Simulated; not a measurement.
# Yb2Au6, PBE: a self-consistent calculation at fixed positions

Program: an electronic-structure code (development build), plane waves with its own PAW datasets. The cell is strained, with displaced atoms. It was generated, and needn't be a real material.

## Input

Lengths are in Å, energies in eV and positions fractional. Keys for the starting density, mixing and convergence are left out.

```yaml
crystal:
  lattice:
    - [5.995418, 0.035489, 0.013355]
    - [0.029246, 4.711255, -0.016844]
    - [0.011339, -0.017354, 5.163547]
  atoms:
    - { symbol: Yb, position: [0.001411, 0.010887, 0.65467] }
    - { symbol: Yb, position: [0.499294, 0.510847, 0.348967] }
    - { symbol: Au, position: [0.239315, 0.011351, 0.151396] }
    - { symbol: Au, position: [0.744992, 0.992883, 0.152134] }
    - { symbol: Au, position: [0.743192, 0.485959, 0.851006] }
    - { symbol: Au, position: [0.249017, 0.497889, 0.845237] }
    - { symbol: Au, position: [0.998783, 0.500638, 0.346722] }
    - { symbol: Au, position: [0.497007, 0.995992, 0.655046] }
kpoints:
  mp_grid: { grid: [3, 4, 4], shift: [0.5, 0.0, 0.5] }
magnetization:
  spin_polarized: true
scf:
  occupations: { method: fermi_dirac }
hamiltonian:
  pseudopotentials: { kind: paw }
  xc: pbe
basis:
  ecutwfc: 420
```

## Result

- Free energy: -106490.3116 eV per cell, -13311.2890 eV per atom (its zero depends on the PAW datasets)
- Energy extrapolated to zero smearing: -106490.1559 eV per cell
- Valence electrons: 162
- k-points at the start of the run: 24
- Spin: collinear, with every site's spin moment under 0.01 μB

Electrons near each atom are the smooth valence density's integral over a sphere (radii in Å: Yb 1.40, Au 1.40). The spheres may overlap, only waves up to 11 Å⁻¹ are summed, and the values aren't ionic charges.

| Atom | Electrons |
|---|---|
| Yb 1 | 22.23 |
| Yb 2 | 22.22 |
| Au 3 | 17.94 |
| Au 4 | 17.93 |
| Au 5 | 17.94 |
| Au 6 | 17.94 |
| Au 7 | 17.94 |
| Au 8 | 17.94 |

Long-wave Fourier components of the smooth valence density, as the integral over the cell of the density times exp(-iG·r), in electrons:

| h k l | d, Å | Re | Im |
|---|---|---|---|
| 1 0 0 | 5.995 | -0.01 | -0.46 |
| 0 0 1 | 5.163 | -4.85 | 0.38 |
| 0 1 0 | 4.711 | 0.00 | -1.53 |
| 1 0 1 | 3.921 | 0.96 | 7.26 |
| 1 0 -1 | 3.904 | -0.54 | -6.06 |
| 1 1 0 | 3.726 | 9.61 | -3.18 |
| 1 -1 0 | 3.682 | 10.7 | 2.49 |
| 0 1 -1 | 3.492 | -2.09 | -9.10 |
| 0 1 1 | 3.468 | 3.03 | 6.64 |
| 1 1 -1 | 3.026 | -5.51 | -0.67 |
| 1 1 1 | 3.018 | -4.96 | 3.27 |
| 1 -1 1 | 3.010 | -4.87 | -3.21 |
| 2 0 0 | 2.998 | 9.63 | -2.98 |
| 1 -1 -1 | 2.986 | -4.57 | 0.12 |

This state isn't known to be the ground state.
